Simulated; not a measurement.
# La2Ge2Hg2Se8, a composed functional: a self-consistent calculation at fixed positions

Program: an electronic-structure code (development build), plane waves with its own PAW datasets. The cell is a known structure type with other elements put in, then strained and with its atoms displaced. It was generated, and needn't be a real material.

## Input

Lengths are in Å, energies in eV and positions fractional. Keys for the starting density, mixing and convergence are left out.

```yaml
crystal:
  lattice:
    - [-10.983137, 0.030129, -0.04738]
    - [0.029446, -5.492008, 3.245574]
    - [-0.000427, 5.571164, 3.373718]
  atoms:
    - { symbol: La, position: [0.004932, 0.258524, 0.254539] }
    - { symbol: La, position: [0.496588, 0.247563, 0.249238] }
    - { symbol: Ge, position: [0.751158, 0.541853, 0.961681] }
    - { symbol: Ge, position: [0.24463, 0.951032, 0.523559] }
    - { symbol: Hg, position: [0.747402, 0.852288, 0.528317] }
    - { symbol: Hg, position: [0.249174, 0.520241, 0.861146] }
    - { symbol: Se, position: [0.921318, 0.703826, 0.168517] }
    - { symbol: Se, position: [0.079713, 0.164674, 0.703064] }
    - { symbol: Se, position: [0.56803, 0.727905, 0.179152] }
    - { symbol: Se, position: [0.41923, 0.172875, 0.700047] }
    - { symbol: Se, position: [0.753979, 0.127057, 0.962867] }
    - { symbol: Se, position: [0.25169, 0.97969, 0.145025] }
    - { symbol: Se, position: [0.74712, 0.422636, 0.56979] }
    - { symbol: Se, position: [0.253742, 0.549781, 0.428829] }
kpoints:
  mp_grid: { grid: [2, 3, 3], shift: [0.5, 0.0, 0.0] }
magnetization:
  spin_polarized: false
scf:
  occupations: { method: fermi_dirac }
  lower_state_search: "off"
hamiltonian:
  pseudopotentials: { kind: paw }
  xc:
    exchange: { pbe: { weight: 1.0, kappa: 0.842, mu: 0.196 } }
    correlation: pbe
basis:
  ecutwfc: 420
```

## Result

- Free energy: -92242.5692 eV per cell, -6588.7549 eV per atom (its zero depends on the PAW datasets)
- Energy extrapolated to zero smearing: -92242.4631 eV per cell
- Valence electrons: 218
- k-points at the start of the run: 9
- Spin: not polarised

Electrons near each atom are the smooth valence density's integral over a sphere (radii in Å: La 1.40, Ge 1.40, Hg 1.40, Se 1.40). The spheres may overlap, only waves up to 11 Å⁻¹ are summed, and the values aren't ionic charges.

| Atom | Electrons |
|---|---|
| La 1 | 8.07 |
| La 2 | 8.07 |
| Ge 3 | 13.16 |
| Ge 4 | 13.24 |
| Hg 5 | 18.55 |
| Hg 6 | 18.58 |
| Se 7 | 15.10 |
| Se 8 | 15.11 |
| Se 9 | 14.99 |
| Se 10 | 15.05 |
| Se 11 | 15.01 |
| Se 12 | 15.04 |
| Se 13 | 15.06 |
| Se 14 | 15.06 |

Long-wave Fourier components of the smooth valence density, as its integral over the cell times exp(-iG·r), in electrons:

| h k l | d, Å | Re | Im |
|---|---|---|---|
| 1 0 0 | 10.983 | -0.52 | -1.71 |
| 0 0 1 | 5.739 | -4.90 | -0.81 |
| 0 1 0 | 5.621 | -1.45 | -0.37 |
| 0 1 -1 | 5.530 | -45.0 | 2.72 |
| 2 0 0 | 5.491 | -67.7 | 0.88 |
| 1 0 -1 | 5.096 | -4.73 | 9.53 |
| 1 0 1 | 5.077 | 7.32 | 11.9 |
| 1 -1 0 | 5.025 | 11.3 | -7.65 |
| 1 1 0 | 4.983 | -13.3 | -9.31 |
| 1 -1 1 | 4.951 | -15.5 | 3.44 |
| 1 1 -1 | 4.928 | 14.7 | -1.43 |
| 2 0 -1 | 3.977 | 9.69 | 26.2 |
| 2 0 1 | 3.958 | 12.2 | -20.6 |
| 2 -1 0 | 3.948 | 11.0 | 16.3 |

This state isn't known to be the ground state.
